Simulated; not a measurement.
# Pb2Au2, PBE: a self-consistent calculation at fixed positions

Program: an electronic-structure code (development build), plane waves with its own PAW datasets. The cell is a known structure type with other elements put in, then strained and with its atoms displaced. It was generated, and needn't be a real material.

## Input

Lengths are in Å, energies in eV and positions fractional. Keys for the starting density, mixing and convergence are left out.

```yaml
crystal:
  lattice:
    - [4.218637, 0.039523, 0.017118]
    - [-2.075091, 3.682016, 0.058118]
    - [0.02198, 0.09886, 5.314828]
  atoms:
    - { symbol: Pb, position: [0.970152, 0.976295, 0.000424] }
    - { symbol: Pb, position: [0.995217, 0.997692, 0.506128] }
    - { symbol: Au, position: [0.324887, 0.657654, 0.253214] }
    - { symbol: Au, position: [0.683748, 0.363309, 0.751054] }
kpoints:
  mp_grid: { grid: [5, 5, 4], shift: [0.5, 0.5, 0.0] }
magnetization:
  spin_polarized: false
scf:
  occupations: { method: fermi_dirac }
  lower_state_search: "off"
hamiltonian:
  pseudopotentials: { kind: paw }
  xc: pbe
basis:
  ecutwfc: 420
```

## Result

- Free energy: -50107.9640 eV per cell, -12526.9910 eV per atom (its zero depends on the PAW datasets)
- Energy extrapolated to zero smearing: -50107.9302 eV per cell
- Valence electrons: 66
- k-points at the start of the run: 51
- Spin: not polarised

Electrons near each atom are the smooth valence density's integral over a sphere (radii in Å: Pb 1.40, Au 1.40). The spheres may overlap, only waves up to 11 Å⁻¹ are summed, and the values aren't ionic charges.

| Atom | Electrons |
|---|---|
| Pb 1 | 12.42 |
| Pb 2 | 12.42 |
| Au 3 | 18.02 |
| Au 4 | 18.05 |

Long-wave Fourier components of the smooth valence density, as its integral over the cell times exp(-iG·r), in electrons:

| h k l | d, Å | Re | Im |
|---|---|---|---|
| 0 0 1 | 5.312 | -0.21 | 0.40 |
| 0 1 0 | 3.699 | 1.45 | 2.55 |
| 1 0 0 | 3.694 | 6.09 | 2.26 |
| 1 -1 0 | 3.636 | 5.21 | 0.00 |
| 0 1 1 | 3.089 | 19.1 | -0.24 |
| 1 0 1 | 3.069 | -21.6 | 2.36 |
| 1 -1 -1 | 3.016 | -20.7 | -1.18 |
| 1 0 -1 | 2.998 | 21.1 | 0.58 |
| 0 1 -1 | 2.985 | -18.6 | 1.72 |
| 1 -1 1 | 2.985 | 20.7 | 0.97 |
| 0 0 2 | 2.656 | -7.80 | 0.02 |
| 0 1 2 | 2.196 | 19.5 | -0.50 |
| 1 0 2 | 2.182 | 16.9 | 0.27 |
| 1 -1 -2 | 2.156 | 17.2 | 1.15 |

This state isn't known to be the ground state.
